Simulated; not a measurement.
# CsH, PBE: a self-consistent calculation at fixed positions

Program: an electronic-structure code (development build), plane waves with its own PAW datasets. The cell matches entry 9008622 of the Crystallography Open Database, at 1.026 times its volume per atom.

## Input

Lengths are in Å, energies in eV and positions fractional. Keys for the starting density, mixing and convergence are left out.

```yaml
crystal:
  lattice:
    - [0.0, 3.215736, 3.215736]
    - [3.215736, 0.0, 3.215736]
    - [3.215736, 3.215736, 0.0]
  atoms:
    - { symbol: Cs, position: [0.0, 0.0, 0.0] }
    - { symbol: H, position: [0.5, 0.5, 0.5] }
kpoints:
  mp_grid: { grid: [5, 5, 5], shift: [0.0, 0.0, 0.0] }
magnetization:
  spin_polarized: false
scf:
  occupations: { method: fermi_dirac }
  lower_state_search: "off"
hamiltonian:
  pseudopotentials: { kind: paw }
  xc: pbe
basis:
  ecutwfc: 420
```

## Result

- Free energy: -5686.9576 eV per cell, -2843.4788 eV per atom (its zero depends on the PAW datasets)
- Energy extrapolated to zero smearing: -5686.9576 eV per cell
- Valence electrons: 10
- k-points at the start of the run: 10
- Spin: not polarised

Electrons near each atom are the smooth valence density's integral over a sphere (radii in Å: Cs 1.40, H 0.66). The spheres may overlap, only waves up to 11 Å⁻¹ are summed, and the values aren't ionic charges.

| Atom | Electrons |
|---|---|
| Cs 1 | 6.69 |
| H 2 | 0.59 |

Long-wave Fourier components of the smooth valence density, as its integral over the cell times exp(-iG·r), in electrons:

| h k l | d, Å | Re | Im |
|---|---|---|---|
| 0 1 0 | 3.713 | 3.26 | 0.00 |
| 1 0 0 | 3.713 | 3.26 | 0.00 |
| 0 0 1 | 3.713 | 3.26 | 0.00 |
| 1 1 1 | 3.713 | 3.26 | 0.00 |
| 0 1 1 | 3.216 | 4.37 | 0.00 |
| 1 0 1 | 3.216 | 4.37 | 0.00 |
| 1 1 0 | 3.216 | 4.37 | 0.00 |
| 1 -1 0 | 2.274 | 1.84 | 0.00 |
| 0 1 -1 | 2.274 | 1.84 | 0.00 |
| 1 0 -1 | 2.274 | 1.84 | 0.00 |
| 1 2 1 | 2.274 | 1.84 | 0.00 |
| 2 1 1 | 2.274 | 1.84 | 0.00 |
| 1 1 2 | 2.274 | 1.84 | 0.00 |
| 1 -1 1 | 1.939 | 0.09 | 0.00 |

This state isn't known to be the ground state.
